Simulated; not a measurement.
# Zn2O2CaAs2, RPBE: a self-consistent calculation at fixed positions

Program: an electronic-structure code (development build), plane waves with its own PAW datasets. The cell is a known structure type with other elements put in, at an estimated volume. It was generated, and needn't be a real material.

## Input

Lengths are in Å, energies in eV and positions fractional. Keys for the starting density, mixing and convergence are left out.

```yaml
crystal:
  lattice:
    - [2.656033, 4.600382, 0.0]
    - [-2.656033, 4.600382, 0.0]
    - [0.0, 0.0, 7.865548]
  atoms:
    - { symbol: Zn, position: [0.6667, 0.6666, 0.7] }
    - { symbol: Zn, position: [0.3333, 0.3334, 0.3] }
    - { symbol: O, position: [0.6667, 0.6666, 0.45] }
    - { symbol: O, position: [0.3333, 0.3334, 0.55] }
    - { symbol: Ca, position: [0.0, 0.0, 0.0] }
    - { symbol: As, position: [0.6667, 0.6666, 0.25] }
    - { symbol: As, position: [0.3333, 0.3334, 0.75] }
kpoints:
  mp_grid: { grid: [4, 4, 3], shift: [0.0, 0.0, 0.5] }
magnetization:
  spin_polarized: false
scf:
  occupations: { method: fermi_dirac, width: 0.1494 }
  lower_state_search: "off"
hamiltonian:
  pseudopotentials: { kind: paw }
  xc: rpbe
basis:
  ecutwfc: 420
```

## Result

- Free energy: -19329.4214 eV per cell, -2761.3459 eV per atom (its zero depends on the PAW datasets)
- Energy extrapolated to zero smearing: -19329.3046 eV per cell
- Valence electrons: 76
- k-points at the start of the run: 17
- Spin: not polarised

Electrons near each atom are the smooth valence density's integral over a sphere (radii in Å: Zn 1.40, O 0.95, Ca 1.40, As 1.40). The spheres may overlap, only waves up to 11 Å⁻¹ are summed, and the values aren't ionic charges.

| Atom | Electrons |
|---|---|
| Zn 1 | 11.02 |
| Zn 2 | 11.02 |
| O 3 | 5.90 |
| O 4 | 5.90 |
| Ca 5 | 8.21 |
| As 6 | 14.97 |
| As 7 | 14.97 |

Long-wave Fourier components of the smooth valence density, as its integral over the cell times exp(-iG·r), in electrons:

| h k l | d, Å | Re | Im |
|---|---|---|---|
| 0 0 1 | 7.865 | -9.12 | 0.00 |
| 0 1 0 | 4.600 | -20.5 | 0.00 |
| 1 0 0 | 4.600 | -20.5 | 0.00 |
| 1 1 0 | 4.600 | -20.5 | 0.00 |
| 0 1 1 | 3.971 | 21.5 | 0.00 |
| 0 1 -1 | 3.971 | 7.32 | 0.00 |
| 1 0 1 | 3.971 | 21.5 | 0.00 |
| 1 0 -1 | 3.971 | 7.31 | 0.00 |
| 1 1 1 | 3.971 | 7.31 | 0.00 |
| 1 1 -1 | 3.971 | 21.5 | 0.00 |
| 0 0 2 | 3.933 | -23.8 | 0.00 |
| 0 1 2 | 2.989 | 22.7 | 0.00 |
| 0 1 -2 | 2.989 | 14.7 | 0.00 |
| 1 0 2 | 2.989 | 22.7 | 0.00 |

This state isn't known to be the ground state.
